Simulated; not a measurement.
# Cs4F8O2Te2, LDA: a self-consistent calculation at fixed positions

Program: an electronic-structure code (development build), plane waves with its own PAW datasets. The cell is a known structure type with other elements put in, at an estimated volume, with no exact symmetry. It was generated, and needn't be a real material.

## Input

Lengths are in Å, energies in eV and positions fractional. Keys for the starting density, mixing and convergence are left out.

```yaml
crystal:
  lattice:
    - [6.66788521, 0.03823274, 0.00102884]
    - [3.29213936, -7.2047303, 0.10056789]
    - [-0.00110269, 0.09801326, -7.0967809]
  atoms:
    - { symbol: Cs, position: [0.566722, 0.870812, 0.746407] }
    - { symbol: Cs, position: [0.435913, 0.124794, 0.254705] }
    - { symbol: F, position: [0.113247, 0.214808, 0.955216] }
    - { symbol: F, position: [0.892414, 0.782279, 0.450047] }
    - { symbol: F, position: [0.327557, 0.794998, 0.053523] }
    - { symbol: F, position: [0.66904, 0.212334, 0.541172] }
    - { symbol: F, position: [0.896675, 0.783752, 0.054955] }
    - { symbol: F, position: [0.115702, 0.209838, 0.550752] }
    - { symbol: F, position: [0.663021, 0.219326, 0.947703] }
    - { symbol: F, position: [0.329109, 0.788884, 0.452232] }
    - { symbol: Cs, position: [0.246649, 0.512198, 0.753236] }
    - { symbol: Cs, position: [0.761311, 0.484046, 0.248217] }
    - { symbol: O, position: [0.774588, 0.449641, 0.74394] }
    - { symbol: O, position: [0.226372, 0.545421, 0.245285] }
    - { symbol: Te, position: [0.891792, 0.216914, 0.748195] }
    - { symbol: Te, position: [0.116128, 0.783905, 0.251525] }
kpoints:
  mp_grid: { grid: [3, 3, 3], shift: [0.0, 0.0, 0.5] }
magnetization:
  spin_polarized: false
scf:
  occupations: { method: fermi_dirac }
  lower_state_search: "off"
hamiltonian:
  pseudopotentials: { kind: paw }
  xc: lda
basis:
  ecutwfc: 420
```

## Result

- Free energy: -43143.4697 eV per cell, -2696.4669 eV per atom (its zero depends on the PAW datasets)
- Energy extrapolated to zero smearing: -43143.4697 eV per cell
- Valence electrons: 136
- k-points at the start of the run: 14
- Spin: not polarised

Electrons near each atom are the smooth valence density's integral over a sphere (radii in Å: Cs 1.40, F 0.96, O 0.95, Te 1.40). The spheres may overlap, only waves up to 11 Å⁻¹ are summed, and the values aren't ionic charges.

| Atom | Electrons |
|---|---|
| Cs 1 | 6.68 |
| Cs 2 | 6.68 |
| F 3 | 6.68 |
| F 4 | 6.69 |
| F 5 | 6.70 |
| F 6 | 6.68 |
| F 7 | 6.70 |
| F 8 | 6.69 |
| F 9 | 6.68 |
| F 10 | 6.70 |
| Cs 11 | 6.67 |
| Cs 12 | 6.67 |
| O 13 | 5.83 |
| O 14 | 5.78 |
| Te 15 | 14.98 |
| Te 16 | 14.98 |

Long-wave Fourier components of the smooth valence density, as its integral over the cell times exp(-iG·r), in electrons:

| h k l | d, Å | Re | Im |
|---|---|---|---|
| 0 1 0 | 7.221 | 2.89 | -0.30 |
| 0 0 1 | 7.095 | -0.70 | -0.74 |
| 1 0 0 | 6.080 | 18.2 | -1.23 |
| 1 1 0 | 6.027 | 18.8 | -0.54 |
| 0 1 -1 | 5.132 | -34.6 | 0.26 |
| 0 1 1 | 4.992 | 33.2 | -0.48 |
| 1 0 1 | 4.642 | -21.4 | -0.99 |
| 1 1 -1 | 4.621 | -20.7 | 0.45 |
| 1 0 -1 | 4.592 | 21.7 | -0.53 |
| 1 1 1 | 4.566 | 20.4 | 0.01 |
| 1 -1 0 | 3.925 | -23.5 | -1.42 |
| 1 2 0 | 3.882 | -21.6 | -0.60 |
| 0 2 0 | 3.611 | -45.2 | 0.94 |
| 0 0 2 | 3.547 | -8.20 | -0.88 |

This state isn't known to be the ground state.
